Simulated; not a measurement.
# Tl4Zr2S6, PBE: a self-consistent calculation at fixed positions

Program: an electronic-structure code (development build), plane waves with its own PAW datasets. The cell is strained, with displaced atoms. It was generated, and needn't be a real material.

## Input

Lengths are in Å, energies in eV and positions fractional. Keys for the starting density, mixing and convergence are left out.

```yaml
crystal:
  lattice:
    - [8.088907, 0.009502, 0.004555]
    - [0.00452, 3.877981, -0.012686]
    - [-1.360327, -0.035932, 10.334304]
  atoms:
    - { symbol: Tl, position: [0.0371, 0.278727, 0.648191] }
    - { symbol: Tl, position: [0.960479, 0.741057, 0.336996] }
    - { symbol: Tl, position: [0.742875, 0.257707, 0.009748] }
    - { symbol: Tl, position: [0.245657, 0.75243, 0.999814] }
    - { symbol: Zr, position: [0.402375, 0.22226, 0.326122] }
    - { symbol: Zr, position: [0.597007, 0.747493, 0.648391] }
    - { symbol: S, position: [0.125568, 0.233837, 0.199118] }
    - { symbol: S, position: [0.883061, 0.764402, 0.80271] }
    - { symbol: S, position: [0.465007, 0.224919, 0.794264] }
    - { symbol: S, position: [0.540649, 0.720922, 0.220456] }
    - { symbol: S, position: [0.673209, 0.272184, 0.501024] }
    - { symbol: S, position: [0.33054, 0.755432, 0.491857] }
kpoints:
  mp_grid: { grid: [3, 5, 2], shift: [0.5, 0.0, 0.5] }
magnetization:
  spin_polarized: false
scf:
  occupations: { method: fermi_dirac, width: 0.0347 }
  lower_state_search: "off"
hamiltonian:
  pseudopotentials: { kind: paw }
  xc: pbe
basis:
  ecutwfc: 420
```

## Result

- Free energy: -59568.1141 eV per cell, -4964.0095 eV per atom (its zero depends on the PAW datasets)
- Energy extrapolated to zero smearing: -59568.1141 eV per cell
- Valence electrons: 112
- k-points at the start of the run: 15
- Spin: not polarised

Electrons near each atom are the smooth valence density's integral over a sphere (radii in Å: Tl 1.40, Zr 1.40, S 1.32). The spheres may overlap, only waves up to 11 Å⁻¹ are summed, and the values aren't ionic charges.

| Atom | Electrons |
|---|---|
| Tl 1 | 11.18 |
| Tl 2 | 11.19 |
| Tl 3 | 11.14 |
| Tl 4 | 11.15 |
| Zr 5 | 9.95 |
| Zr 6 | 9.85 |
| S 7 | 5.35 |
| S 8 | 5.25 |
| S 9 | 5.23 |
| S 10 | 5.34 |
| S 11 | 5.41 |
| S 12 | 5.38 |

Long-wave Fourier components of the smooth valence density, as the integral over the cell of the density times exp(-iG·r), in electrons:

| h k l | d, Å | Re | Im |
|---|---|---|---|
| 0 0 1 | 10.335 | -6.07 | -2.62 |
| 1 0 0 | 8.020 | -2.65 | 0.15 |
| 1 0 -1 | 6.777 | 10.6 | -1.35 |
| 1 0 1 | 5.971 | -7.67 | -0.27 |
| 0 0 2 | 5.168 | -1.58 | -1.86 |
| 1 0 -2 | 4.626 | -5.90 | 1.32 |
| 1 0 2 | 4.108 | 0.39 | 0.43 |
| 2 0 0 | 4.010 | 6.21 | -1.11 |
| 2 0 -1 | 3.914 | -31.1 | -0.68 |
| 0 1 0 | 3.878 | -0.90 | 0.24 |
| 0 1 -1 | 3.639 | -0.58 | 0.13 |
| 0 1 1 | 3.623 | 2.48 | -1.52 |
| 2 0 1 | 3.585 | -13.7 | 0.49 |
| 1 1 0 | 3.493 | 2.17 | -1.23 |

This state isn't known to be the ground state.
